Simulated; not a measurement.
# Ca2Mo2O8, PBE: a self-consistent calculation at fixed positions

Program: an electronic-structure code (development build), plane waves with its own PAW datasets. The cell is strained, with displaced atoms. It was generated, and needn't be a real material.

## Input

Lengths are in Å, energies in eV and positions fractional. Keys for the starting density, mixing and convergence are left out.

```yaml
crystal:
  lattice:
    - [0.169168, 5.161574, 0.019136]
    - [5.39897, 0.169168, 0.06637]
    - [2.711465, 2.644438, -5.859434]
  atoms:
    - { symbol: Ca, position: [0.860131, 0.616346, 0.750936], spin: 0.0 }
    - { symbol: Ca, position: [0.141253, 0.392951, 0.22677], spin: 0.0 }
    - { symbol: Mo, position: [0.363252, 0.112145, 0.774561], spin: 2.0 }
    - { symbol: Mo, position: [0.622963, 0.861655, 0.255616], spin: 2.0 }
    - { symbol: O, position: [0.213696, 0.371612, 0.571648], spin: 0.0 }
    - { symbol: O, position: [0.841307, 0.23076, 0.077658], spin: 0.0 }
    - { symbol: O, position: [0.708993, 0.050918, 0.587171], spin: 0.0 }
    - { symbol: O, position: [0.539568, 0.731461, 0.08256], spin: 0.0 }
    - { symbol: O, position: [0.797448, 0.632074, 0.415071], spin: 0.0 }
    - { symbol: O, position: [0.143293, 0.7616, 0.931944], spin: 0.0 }
    - { symbol: O, position: [0.296385, 0.955572, 0.384998], spin: 0.0 }
    - { symbol: O, position: [0.440657, 0.26973, 0.946986], spin: 0.0 }
kpoints:
  mp_grid: { grid: [4, 4, 3], shift: [0.0, 0.0, 0.0] }
magnetization:
  spin_polarized: true
scf:
  occupations: { method: tetrahedron }
hamiltonian:
  pseudopotentials: { kind: paw }
  xc: pbe
basis:
  ecutwfc: 420
```

## Result

- Free energy: -18093.9562 eV per cell, -1507.8297 eV per atom (its zero depends on the PAW datasets)
- Valence electrons: 96
- k-points at the start of the run: 26
- Spin: collinear, with every site's spin moment under 0.01 μB

Electrons near each atom are the smooth valence density's integral over a sphere (radii in Å: Ca 1.40, Mo 1.40, O 0.95). The spheres may overlap, only waves up to 11 Å⁻¹ are summed, and the values aren't ionic charges.

| Atom | Electrons |
|---|---|
| Ca 1 | 8.44 |
| Ca 2 | 8.56 |
| Mo 3 | 13.17 |
| Mo 4 | 13.96 |
| O 5 | 5.61 |
| O 6 | 5.59 |
| O 7 | 5.64 |
| O 8 | 5.72 |
| O 9 | 5.75 |
| O 10 | 5.63 |
| O 11 | 5.77 |
| O 12 | 5.66 |

Long-wave Fourier components of the smooth valence density, as its integral over the cell times exp(-iG·r), in electrons:

| h k l | d, Å | Re | Im |
|---|---|---|---|
| 0 0 1 | 5.901 | 4.02 | -2.56 |
| 0 1 0 | 4.948 | 5.98 | 1.40 |
| 0 1 1 | 4.858 | 8.43 | -1.06 |
| 1 0 0 | 4.734 | -8.80 | -1.02 |
| 1 0 1 | 4.713 | 3.67 | -1.25 |
| 1 1 1 | 3.850 | 0.06 | 0.14 |
| 1 -1 0 | 3.611 | -2.79 | -0.02 |
| 1 1 0 | 3.257 | -29.5 | -0.78 |
| 0 1 -1 | 3.215 | -9.82 | -1.92 |
| 1 1 2 | 3.192 | 28.6 | 2.47 |
| 0 1 2 | 3.141 | -11.8 | 0.29 |
| 1 0 -1 | 3.136 | -8.94 | -3.93 |
| 1 0 2 | 3.118 | 10.3 | -1.64 |
| 1 -1 1 | 3.097 | 21.6 | -1.25 |

This state isn't known to be the ground state.
